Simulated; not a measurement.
# Au4Ba2P8As, r2SCAN: a self-consistent calculation at fixed positions

Program: an electronic-structure code (development build), plane waves with its own PAW datasets. The cell is a crystal's, with a point defect. It was generated, and needn't be a real material.

## Input

Lengths are in Å, energies in eV and positions fractional. Keys for the starting density, mixing and convergence are left out.

```yaml
crystal:
  lattice:
    - [-3.281356, 4.542941, -0.007861]
    - [3.275331, -0.023794, 11.074198]
    - [3.25866, 4.52626, -0.004685]
  atoms:
    - { symbol: Au, position: [0.296758, 0.582711, 0.963704] }
    - { symbol: Au, position: [0.983233, 0.931131, 0.29479] }
    - { symbol: Au, position: [0.721489, 0.422635, 0.038932] }
    - { symbol: Au, position: [0.048783, 0.070955, 0.701776] }
    - { symbol: Ba, position: [0.12386, 0.24713, 0.142894] }
    - { symbol: Ba, position: [0.866022, 0.752278, 0.906451] }
    - { symbol: P, position: [0.148584, 0.597324, 0.41242] }
    - { symbol: P, position: [0.48776, 0.601411, 0.505421] }
    - { symbol: P, position: [0.533124, 0.891215, 0.518123] }
    - { symbol: P, position: [0.406734, 0.922428, 0.119996] }
    - { symbol: P, position: [0.849159, 0.407409, 0.580918] }
    - { symbol: P, position: [0.499213, 0.401276, 0.50534] }
    - { symbol: P, position: [0.480172, 0.099223, 0.525112] }
    - { symbol: P, position: [0.586614, 0.085565, 0.896525] }
    - { symbol: As, position: [0.6236, 0.273264, 0.45603] }
kpoints:
  mp_grid: { grid: [4, 2, 4], shift: [0.0, 0.5, 0.5] }
magnetization:
  spin_polarized: false
scf:
  occupations: { method: fermi_dirac }
hamiltonian:
  pseudopotentials: { kind: paw }
  xc: r2scan
total_charge: -2
basis:
  ecutwfc: 500
```

## Result

- Free energy: -75495.5048 eV per cell, -5033.0337 eV per atom (its zero depends on the PAW datasets)
- Energy extrapolated to zero smearing: -75495.4017 eV per cell
- Valence electrons: 153
- k-points at the start of the run: 16
- Spin: not polarised

Electrons near each atom are the smooth valence density's integral over a sphere (radii in Å: Au 1.40, Ba 1.40, P 1.39, As 1.40). The spheres may overlap, only waves up to 11 Å⁻¹ are summed, and the values aren't ionic charges.

| Atom | Electrons |
|---|---|
| Au 1 | 18.01 |
| Au 2 | 18.12 |
| Au 3 | 18.06 |
| Au 4 | 18.09 |
| Ba 5 | 7.45 |
| Ba 6 | 7.38 |
| P 7 | 4.81 |
| P 8 | 4.85 |
| P 9 | 4.51 |
| P 10 | 5.04 |
| P 11 | 5.06 |
| P 12 | 6.30 |
| P 13 | 5.47 |
| P 14 | 5.01 |
| As 15 | 15.84 |

Long-wave Fourier components of the smooth valence density, as its integral over the cell times exp(-iG·r), in electrons:

| h k l | d, Å | Re | Im |
|---|---|---|---|
| 0 1 0 | 11.073 | -0.49 | -13.8 |
| 0 2 0 | 5.536 | 22.8 | 2.62 |
| 1 -1 0 | 5.173 | 11.5 | -12.5 |
| 1 0 0 | 5.168 | 7.52 | 6.48 |
| 0 0 1 | 5.148 | 4.26 | -4.62 |
| 0 1 1 | 5.146 | -22.1 | 14.6 |
| 1 0 1 | 4.535 | 8.81 | -6.76 |
| 1 -2 0 | 4.319 | 45.4 | -8.63 |
| 1 1 0 | 4.310 | 42.0 | 3.22 |
| 0 1 -1 | 4.303 | -24.5 | 12.0 |
| 0 2 1 | 4.299 | 39.2 | -0.14 |
| 1 -1 1 | 4.200 | -13.5 | 11.2 |
| 1 1 1 | 4.192 | 4.09 | -10.8 |
| 0 3 0 | 3.691 | 10.4 | 9.99 |

This state isn't known to be the ground state.
